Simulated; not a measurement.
# Te2F6Co, r2SCAN: a self-consistent calculation at fixed positions

Program: an electronic-structure code (development build), plane waves with its own PAW datasets. The cell is a known structure type with other elements put in, at an estimated volume. It was generated, and needn't be a real material.

## Input

Lengths are in Å, energies in eV and positions fractional. Keys for the starting density, mixing and convergence are left out.

```yaml
crystal:
  lattice:
    - [0.0, 4.266836, 4.266836]
    - [4.266836, 0.0, 4.266836]
    - [4.266836, 4.266836, 0.0]
  atoms:
    - { symbol: Te, position: [0.25, 0.25, 0.25] }
    - { symbol: Te, position: [0.75, 0.75, 0.75] }
    - { symbol: F, position: [0.805, 0.195, 0.195] }
    - { symbol: F, position: [0.195, 0.805, 0.195] }
    - { symbol: F, position: [0.195, 0.805, 0.805] }
    - { symbol: F, position: [0.805, 0.195, 0.805] }
    - { symbol: F, position: [0.195, 0.195, 0.805] }
    - { symbol: F, position: [0.805, 0.805, 0.195] }
    - { symbol: Co, position: [0.0, 0.0, 0.0] }
kpoints:
  mp_grid: { grid: [4, 4, 4], shift: [0.0, 0.0, 0.0] }
magnetization:
  spin_polarized: false
scf:
  occupations: { method: fermi_dirac }
  lower_state_search: "off"
hamiltonian:
  pseudopotentials: { kind: paw }
  xc: r2scan
basis:
  ecutwfc: 500
```

## Result

- Free energy: -23970.8951 eV per cell, -2663.4328 eV per atom (its zero depends on the PAW datasets)
- Energy extrapolated to zero smearing: -23970.7363 eV per cell
- Valence electrons: 91
- k-points at the start of the run: 8
- Spin: not polarised

Electrons near each atom are the smooth valence density's integral over a sphere (radii in Å: Te 1.40, F 0.96, Co 1.39). The spheres may overlap, only waves up to 11 Å⁻¹ are summed, and the values aren't ionic charges.

| Atom | Electrons |
|---|---|
| Te 1 | 13.59 |
| Te 2 | 13.59 |
| F 3 | 6.78 |
| F 4 | 6.78 |
| F 5 | 6.78 |
| F 6 | 6.78 |
| F 7 | 6.78 |
| F 8 | 6.78 |
| Co 9 | 21.69 |

Long-wave Fourier components of the smooth valence density, as its integral over the cell times exp(-iG·r), in electrons:

| h k l | d, Å | Re | Im |
|---|---|---|---|
| 0 0 1 | 4.927 | 27.7 | 0.00 |
| 0 1 0 | 4.927 | 27.7 | 0.00 |
| 1 0 0 | 4.927 | 27.7 | 0.00 |
| 1 1 1 | 4.927 | 27.7 | 0.00 |
| 0 1 1 | 4.267 | 6.05 | 0.00 |
| 1 0 1 | 4.267 | 6.05 | 0.00 |
| 1 1 0 | 4.267 | 6.05 | 0.00 |
| 0 1 -1 | 3.017 | 25.0 | 0.00 |
| 1 0 -1 | 3.017 | 25.0 | 0.00 |
| 1 1 2 | 3.017 | 25.0 | 0.00 |
| 1 2 1 | 3.017 | 25.0 | 0.00 |
| 1 -1 0 | 3.017 | 25.0 | 0.00 |
| 2 1 1 | 3.017 | 25.0 | 0.00 |
| 0 1 2 | 2.573 | 9.50 | 0.00 |

This state isn't known to be the ground state.
